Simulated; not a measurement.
# Se6Tl6B2, PBE: a self-consistent calculation at fixed positions

Program: an electronic-structure code (development build), plane waves with its own PAW datasets. The cell is disordered. It was generated, and needn't be a real material.

## Input

Lengths are in Å, energies in eV and positions fractional. Keys for the starting density, mixing and convergence are left out.

```yaml
crystal:
  lattice:
    - [6.996827, -0.684905, -0.061363]
    - [0.128305, 8.791758, -0.257299]
    - [-1.764249, 0.365408, 6.496841]
  atoms:
    - { symbol: Se, position: [0.024262, 0.89565, 0.912823] }
    - { symbol: Se, position: [0.890522, 0.871033, 0.348502] }
    - { symbol: Se, position: [0.939664, 0.537069, 0.548486] }
    - { symbol: Se, position: [0.415261, 0.854738, 0.837186] }
    - { symbol: Se, position: [0.308921, 0.523134, 0.883252] }
    - { symbol: Se, position: [0.676674, 0.025138, 0.616643] }
    - { symbol: Tl, position: [0.214754, 0.647164, 0.272721] }
    - { symbol: Tl, position: [0.762093, 0.601039, 0.979941] }
    - { symbol: Tl, position: [0.515768, 0.416125, 0.557887] }
    - { symbol: Tl, position: [0.194755, 0.130308, 0.593613] }
    - { symbol: Tl, position: [0.957846, 0.282738, 0.891011] }
    - { symbol: Tl, position: [0.750481, 0.247079, 0.270259] }
    - { symbol: B, position: [0.32315, 0.23349, 0.200222] }
    - { symbol: B, position: [0.302965, 0.964757, 0.28116] }
kpoints:
  mp_grid: { grid: [3, 2, 3], shift: [0.5, 0.5, 0.5] }
magnetization:
  spin_polarized: false
scf:
  occupations: { method: fermi_dirac }
  lower_state_search: "off"
hamiltonian:
  pseudopotentials: { kind: paw }
  xc: pbe
basis:
  ecutwfc: 420
```

## Result

- Free energy: -101782.9943 eV per cell, -7270.2139 eV per atom (its zero depends on the PAW datasets)
- Energy extrapolated to zero smearing: -101782.8449 eV per cell
- Valence electrons: 180
- k-points at the start of the run: 9
- Spin: not polarised

Electrons near each atom are the smooth valence density's integral over a sphere (radii in Å: Se 1.40, Tl 1.40, B 1.15). The spheres may overlap, only waves up to 11 Å⁻¹ are summed, and the values aren't ionic charges.

| Atom | Electrons |
|---|---|
| Se 1 | 14.66 |
| Se 2 | 14.67 |
| Se 3 | 14.76 |
| Se 4 | 14.65 |
| Se 5 | 14.74 |
| Se 6 | 14.69 |
| Tl 7 | 11.19 |
| Tl 8 | 11.18 |
| Tl 9 | 11.22 |
| Tl 10 | 11.18 |
| Tl 11 | 11.21 |
| Tl 12 | 11.18 |
| B 13 | 2.03 |
| B 14 | 2.00 |

Long-wave Fourier components of the smooth valence density, as its integral over the cell times exp(-iG·r), in electrons:

| h k l | d, Å | Re | Im |
|---|---|---|---|
| 0 1 0 | 8.766 | -1.14 | 11.9 |
| 1 0 0 | 6.740 | 19.9 | 4.82 |
| 0 0 1 | 6.484 | -5.05 | 23.7 |
| 1 -1 0 | 5.561 | -6.31 | 2.00 |
| 1 0 -1 | 5.481 | -9.08 | -3.75 |
| 0 1 -1 | 5.214 | -7.45 | 12.8 |
| 0 1 1 | 5.212 | -4.62 | 18.7 |
| 1 1 0 | 5.149 | 13.3 | 13.7 |
| 1 -1 -1 | 4.787 | 15.6 | 10.6 |
| 1 1 -1 | 4.518 | -3.39 | -8.03 |
| 0 2 0 | 4.383 | 22.3 | 9.55 |
| 1 0 1 | 4.141 | 12.3 | -25.4 |
| 1 -1 1 | 3.818 | -9.37 | 8.85 |
| 1 -2 0 | 3.816 | 0.63 | 0.23 |

This state isn't known to be the ground state.
